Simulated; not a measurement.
# Sc3OsC4, a composed functional: a self-consistent calculation at fixed positions

Program: an electronic-structure code (development build), plane waves with its own PAW datasets. The cell is strained, with displaced atoms. It was generated, and needn't be a real material.

## Input

Lengths are in Å, energies in eV and positions fractional. Keys for the starting density, mixing and convergence are left out.

```yaml
crystal:
  lattice:
    - [0.042976, 4.561665, 0.037011]
    - [3.321098, 0.03192, 0.038688]
    - [1.610191, 2.245743, -6.077465]
  atoms:
    - { symbol: Sc, position: [0.494901, 0.004229, 0.007078] }
    - { symbol: Sc, position: [0.166729, 0.134853, 0.635999] }
    - { symbol: Sc, position: [0.799541, 0.807863, 0.368146] }
    - { symbol: Os, position: [0.007656, 0.525531, 0.992536] }
    - { symbol: C, position: [0.55121, 0.317808, 0.274021] }
    - { symbol: C, position: [0.199165, 0.370125, 0.253269] }
    - { symbol: C, position: [0.476173, 0.629266, 0.731732] }
    - { symbol: C, position: [0.74079, 0.622701, 0.741474] }
kpoints:
  mp_grid: { grid: [4, 6, 3], shift: [0.0, 0.5, 0.5] }
magnetization:
  spin_polarized: false
scf:
  occupations: { method: fermi_dirac }
  lower_state_search: "off"
hamiltonian:
  pseudopotentials: { kind: paw }
  xc: { exchange: { rpbe: 0.74, b88: 0.26 }, correlation: pbe }
basis:
  ecutwfc: 420
```

## Result

- Free energy: -18835.2588 eV per cell, -2354.4073 eV per atom (its zero depends on the PAW datasets)
- Energy extrapolated to zero smearing: -18835.2108 eV per cell
- Valence electrons: 65
- k-points at the start of the run: 36
- Spin: not polarised

Electrons near each atom are the smooth valence density's integral over a sphere (radii in Å: Sc 1.40, Os 1.40, C 1.06). The spheres may overlap, only waves up to 11 Å⁻¹ are summed, and the values aren't ionic charges.

| Atom | Electrons |
|---|---|
| Sc 1 | 10.02 |
| Sc 2 | 9.86 |
| Sc 3 | 10.07 |
| Os 4 | 15.12 |
| C 5 | 3.91 |
| C 6 | 3.88 |
| C 7 | 4.56 |
| C 8 | 4.52 |

Long-wave Fourier components of the smooth valence density, as its integral over the cell times exp(-iG·r), in electrons:

| h k l | d, Å | Re | Im |
|---|---|---|---|
| 0 0 1 | 6.114 | 9.48 | 0.32 |
| 1 0 0 | 4.296 | 5.26 | 0.55 |
| 1 0 1 | 4.251 | 6.77 | -0.77 |
| 0 1 0 | 3.223 | -2.25 | 2.18 |
| 0 1 1 | 3.185 | -6.16 | 0.50 |
| 1 0 -1 | 3.064 | -5.28 | -2.04 |
| 0 0 2 | 3.057 | 4.84 | 0.46 |
| 1 0 2 | 3.015 | -5.57 | -0.75 |
| 1 1 1 | 2.708 | 2.43 | 5.45 |
| 1 -1 0 | 2.660 | 1.65 | -2.01 |
| 0 1 -1 | 2.604 | -6.06 | 0.33 |
| 0 1 2 | 2.545 | -5.91 | -1.21 |
| 1 1 0 | 2.503 | -18.6 | -0.72 |
| 1 1 2 | 2.450 | -20.5 | -0.13 |

This state isn't known to be the ground state.
